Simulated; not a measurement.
# Br4S4, a composed functional: a self-consistent calculation at fixed positions

Program: an electronic-structure code (development build), plane waves with its own PAW datasets. The cell matches entry 7222753 of the Crystallography Open Database, at 0.972 times its volume per atom.

## Input

Lengths are in Å, energies in eV and positions fractional. Keys for the starting density, mixing and convergence are left out.

```yaml
crystal:
  lattice:
    - [-13.360515, 0.0, 0.0]
    - [0.0, -3.361422, 2.597328]
    - [0.0, 3.361422, 2.597328]
  atoms:
    - { symbol: Br, position: [0.83814, 0.94333, 0.05667] }
    - { symbol: Br, position: [0.16186, 0.05667, 0.94333] }
    - { symbol: Br, position: [0.66186, 0.44333, 0.55667] }
    - { symbol: Br, position: [0.33814, 0.55667, 0.44333] }
    - { symbol: S, position: [0.9532, 0.1903, 0.4087] }
    - { symbol: S, position: [0.0468, 0.4087, 0.1903] }
    - { symbol: S, position: [0.5468, 0.6903, 0.9087] }
    - { symbol: S, position: [0.4532, 0.9087, 0.6903] }
kpoints:
  mp_grid: { grid: [2, 5, 5], shift: [0.0, 0.0, 0.0] }
magnetization:
  spin_polarized: false
scf:
  occupations: { method: fermi_dirac, width: 0.0137 }
  lower_state_search: "off"
hamiltonian:
  pseudopotentials: { kind: paw }
  xc:
    exchange: { pbe: { weight: 1.0, kappa: 0.598, mu: 0.1617 } }
    correlation: pbe
basis:
  ecutwfc: 420
```

## Result

- Free energy: -14553.5599 eV per cell, -1819.1950 eV per atom (its zero depends on the PAW datasets)
- Energy extrapolated to zero smearing: -14553.5599 eV per cell
- Valence electrons: 52
- k-points at the start of the run: 18
- Spin: not polarised

Electrons near each atom are the smooth valence density's integral over a sphere (radii in Å: Br 1.40, S 1.32). The spheres may overlap, only waves up to 11 Å⁻¹ are summed, and the values aren't ionic charges.

| Atom | Electrons |
|---|---|
| Br 1 | 6.07 |
| Br 2 | 6.07 |
| Br 3 | 6.07 |
| Br 4 | 6.07 |
| S 5 | 5.53 |
| S 6 | 5.53 |
| S 7 | 5.53 |
| S 8 | 5.53 |

Long-wave Fourier components of the smooth valence density, as its integral over the cell times exp(-iG·r), in electrons:

| h k l | d, Å | Re | Im |
|---|---|---|---|
| 2 0 0 | 6.680 | 6.22 | 0.00 |
| 1 0 1 | 3.929 | 4.79 | -9.99 |
| 1 0 -1 | 3.929 | 4.79 | 9.99 |
| 1 1 0 | 3.929 | 4.79 | -9.99 |
| 1 -1 0 | 3.929 | 4.79 | 9.99 |
| 2 0 1 | 3.501 | 3.09 | -3.99 |
| 2 0 -1 | 3.501 | -3.09 | -3.99 |
| 2 1 0 | 3.501 | -3.09 | 3.99 |
| 2 -1 0 | 3.501 | 3.09 | 3.99 |
| 0 1 -1 | 3.361 | 12.4 | 0.00 |
| 4 0 0 | 3.340 | -3.50 | 0.00 |
| 1 1 -1 | 3.260 | -10.3 | 0.00 |
| 1 -1 1 | 3.260 | 10.3 | 0.00 |
| 3 0 1 | 3.021 | -12.1 | -4.73 |

This state isn't known to be the ground state.
